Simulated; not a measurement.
# TiNaS2, r2SCANh: a self-consistent calculation at fixed positions

Program: an electronic-structure code (development build), plane waves with its own PAW datasets. The cell is strained, with displaced atoms. It was generated, and needn't be a real material.

## Input

Lengths are in Å, energies in eV and positions fractional. Keys for the starting density, mixing and convergence are left out.

```yaml
crystal:
  lattice:
    - [1.798411, 3.072026, -0.039741]
    - [-1.760864, 3.050349, -0.028315]
    - [-1.795975, 0.931852, 6.79556]
  atoms:
    - { symbol: Ti, position: [0.002983, 0.01682, 0.002211], spin: 1.0 }
    - { symbol: Na, position: [0.489082, 0.995826, 0.494398] }
    - { symbol: S, position: [0.309936, 0.397242, 0.835034] }
    - { symbol: S, position: [0.714682, 0.548553, 0.185059] }
kpoints:
  mp_grid: { grid: [4, 4, 2], shift: [0, 0, 0] }
magnetization:
  spin_polarized: true
scf:
  occupations: { method: fermi_dirac }
hamiltonian:
  pseudopotentials: { kind: paw }
  xc: r2scanh
basis:
  ecutwfc: 500
```

## Result

The hybrid ran on the mesh above. Its free energy and density were then corrected to a 6×6×3 mesh, by adding the change that an r2SCAN run showed between the two meshes.

- Free energy: -5809.2723 eV per cell, -1452.3181 eV per atom (its zero depends on the PAW datasets)
- Valence electrons: 33
- k-points at the start of the run: 20
- Spin: collinear
- Total spin moment of the cell: about 1.0 μB

Electrons near each atom are the smooth valence density's integral over a sphere (radii in Å: Ti 1.40, Na 1.40, S 1.32). The spheres may overlap, only waves up to 11 Å⁻¹ are summed, and the values aren't ionic charges. The spin moments are the program's own, from other spheres that don't overlap.

| Atom | Electrons | Spin moment, μB |
|---|---|---|
| Ti 1 | 11.34 | 0.69 |
| Na 2 | 8.21 | 0.01 |
| S 3 | 5.64 | -0.01 |
| S 4 | 5.59 | -0.01 |

Long-wave Fourier components of the smooth valence density, as the integral over the cell of the density times exp(-iG·r), in electrons:

| h k l | d, Å | Re | Im |
|---|---|---|---|
| 0 0 1 | 6.800 | 7.10 | -0.75 |
| 0 0 2 | 3.400 | 11.0 | 0.77 |
| 1 0 0 | 3.050 | -0.92 | -0.47 |
| 1 1 0 | 3.037 | -0.30 | -1.66 |
| 0 1 1 | 3.024 | 0.68 | -1.30 |
| 1 0 -1 | 2.974 | 8.61 | 0.26 |
| 0 1 0 | 2.936 | 9.18 | -1.42 |
| 1 1 1 | 2.913 | 8.68 | -0.30 |
| 1 1 -1 | 2.651 | 16.2 | 0.18 |
| 1 0 1 | 2.625 | 15.6 | 0.02 |
| 0 1 2 | 2.618 | 16.3 | -0.10 |
| 1 0 -2 | 2.485 | -2.13 | -0.03 |
| 0 1 -1 | 2.455 | -2.77 | -1.20 |
| 1 1 2 | 2.422 | -2.37 | -1.85 |

This state isn't known to be the ground state. The atoms' spin moments are those before the correction to the finer mesh. A hybrid can settle in a wrong state on a partly filled d or f shell, so these values are doubtful.
